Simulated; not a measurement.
# STh, revPBE: a self-consistent calculation at fixed positions

Program: an electronic-structure code (development build), plane waves with its own PAW datasets. The cell is a known structure type with other elements put in, at an estimated volume. It was generated, and needn't be a real material.

## Input

Lengths are in Å, energies in eV and positions fractional. Keys for the starting density, mixing and convergence are left out.

```yaml
crystal:
  lattice:
    - [0.0, 2.916638, 2.916638]
    - [2.916638, 0.0, 2.916638]
    - [2.916638, 2.916638, 0.0]
  atoms:
    - { symbol: S, position: [0.0, 0.0, 0.0] }
    - { symbol: Th, position: [0.5, 0.5, 0.5] }
kpoints:
  mp_grid: { grid: [5, 5, 5], shift: [0.0, 0.0, 0.0] }
magnetization:
  spin_polarized: false
scf:
  occupations: { method: fermi_dirac }
  lower_state_search: "off"
hamiltonian:
  pseudopotentials: { kind: paw }
  xc: revpbe
basis:
  ecutwfc: 420
```

## Result

- Free energy: -14154.7224 eV per cell, -7077.3612 eV per atom (its zero depends on the PAW datasets)
- Energy extrapolated to zero smearing: -14154.6864 eV per cell
- Valence electrons: 18
- k-points at the start of the run: 10
- Spin: not polarised

Electrons near each atom are the smooth valence density's integral over a sphere (radii in Å: S 1.32, Th 1.40). The spheres may overlap, only waves up to 11 Å⁻¹ are summed, and the values aren't ionic charges.

| Atom | Electrons |
|---|---|
| S 1 | 5.50 |
| Th 2 | 8.57 |

Long-wave Fourier components of the smooth valence density, as its integral over the cell times exp(-iG·r), in electrons:

| h k l | d, Å | Re | Im |
|---|---|---|---|
| 0 0 1 | 3.368 | -1.59 | 0.00 |
| 0 1 0 | 3.368 | -1.59 | 0.00 |
| 1 0 0 | 3.368 | -1.59 | 0.00 |
| 1 1 1 | 3.368 | -1.59 | 0.00 |
| 0 1 1 | 2.917 | 6.06 | 0.00 |
| 1 0 1 | 2.917 | 6.06 | 0.00 |
| 1 1 0 | 2.917 | 6.06 | 0.00 |
| 0 1 -1 | 2.062 | 2.17 | 0.00 |
| 1 0 -1 | 2.062 | 2.17 | 0.00 |
| 1 1 2 | 2.062 | 2.17 | 0.00 |
| 1 2 1 | 2.062 | 2.17 | 0.00 |
| 1 -1 0 | 2.062 | 2.17 | 0.00 |
| 2 1 1 | 2.062 | 2.17 | 0.00 |
| 0 1 2 | 1.759 | -0.11 | 0.00 |

This state isn't known to be the ground state.
